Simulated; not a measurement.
# Ir6I5B2, PBEsol: a self-consistent calculation at fixed positions

Program: an electronic-structure code (development build), plane waves with its own PAW datasets. The cell is a known structure type with other elements put in, at an estimated volume. It was generated, and needn't be a real material.

## Input

Lengths are in Å, energies in eV and positions fractional. Keys for the starting density, mixing and convergence are left out.

```yaml
crystal:
  lattice:
    - [7.280776, 0.0, 0.0]
    - [-3.640388, 6.30534, 0.0]
    - [0.0, 0.0, 6.178335]
  atoms:
    - { symbol: Ir, position: [0.2551, 0.0, 0.2545] }
    - { symbol: Ir, position: [0.7449, 0.7449, 0.7455] }
    - { symbol: Ir, position: [0.0, 0.2551, 0.2545] }
    - { symbol: Ir, position: [0.2551, 0.0, 0.7455] }
    - { symbol: Ir, position: [0.7449, 0.7449, 0.2545] }
    - { symbol: Ir, position: [0.0, 0.2551, 0.7455] }
    - { symbol: I, position: [0.3333, 0.6667, 0.5] }
    - { symbol: I, position: [0.6667, 0.3333, 0.5] }
    - { symbol: I, position: [0.0, 0.5968, 0.0] }
    - { symbol: I, position: [0.5968, 0.0, 0.0] }
    - { symbol: I, position: [0.4032, 0.4032, 0.0] }
    - { symbol: B, position: [0.0, 0.0, 0.0] }
    - { symbol: B, position: [0.0, 0.0, 0.5] }
kpoints:
  mp_grid: { grid: [3, 3, 3], shift: [0.0, 0.0, 0.0] }
magnetization:
  spin_polarized: false
scf:
  occupations: { method: gaussian, width: 0.0112 }
  lower_state_search: "off"
hamiltonian:
  pseudopotentials: { kind: paw }
  xc: pbesol
basis:
  ecutwfc: 420
```

## Result

- Free energy: -108248.8660 eV per cell, -8326.8358 eV per atom (its zero depends on the PAW datasets)
- Energy extrapolated to zero smearing: -108248.8652 eV per cell
- Valence electrons: 193
- k-points at the start of the run: 8
- Spin: not polarised

Electrons near each atom are the smooth valence density's integral over a sphere (radii in Å: Ir 1.40, I 1.40, B 1.15). The spheres may overlap, only waves up to 11 Å⁻¹ are summed, and the values aren't ionic charges.

| Atom | Electrons |
|---|---|
| Ir 1 | 15.65 |
| Ir 2 | 15.65 |
| Ir 3 | 15.65 |
| Ir 4 | 15.65 |
| Ir 5 | 15.65 |
| Ir 6 | 15.65 |
| I 7 | 14.89 |
| I 8 | 14.89 |
| I 9 | 14.97 |
| I 10 | 14.97 |
| I 11 | 14.97 |
| B 12 | 2.50 |
| B 13 | 2.53 |

Long-wave Fourier components of the smooth valence density, as its integral over the cell times exp(-iG·r), in electrons:

| h k l | d, Å | Re | Im |
|---|---|---|---|
| 1 0 0 | 6.305 | 8.64 | 0.00 |
| 0 1 0 | 6.305 | 8.64 | 0.00 |
| 1 -1 0 | 6.305 | 8.62 | 0.00 |
| 0 0 1 | 6.178 | 12.1 | 0.00 |
| 0 1 1 | 4.413 | 3.90 | 0.00 |
| 0 1 -1 | 4.413 | 3.90 | 0.00 |
| 1 0 1 | 4.413 | 3.90 | 0.00 |
| 1 0 -1 | 4.413 | 3.90 | 0.00 |
| 1 -1 1 | 4.413 | 3.91 | 0.00 |
| 1 -1 -1 | 4.413 | 3.91 | 0.00 |
| 1 1 0 | 3.640 | -13.2 | -23.9 |
| 2 -1 0 | 3.640 | -13.2 | 23.9 |
| 1 -2 0 | 3.640 | -13.2 | -23.9 |
| 2 0 0 | 3.153 | -10.8 | 0.00 |

This state isn't known to be the ground state.
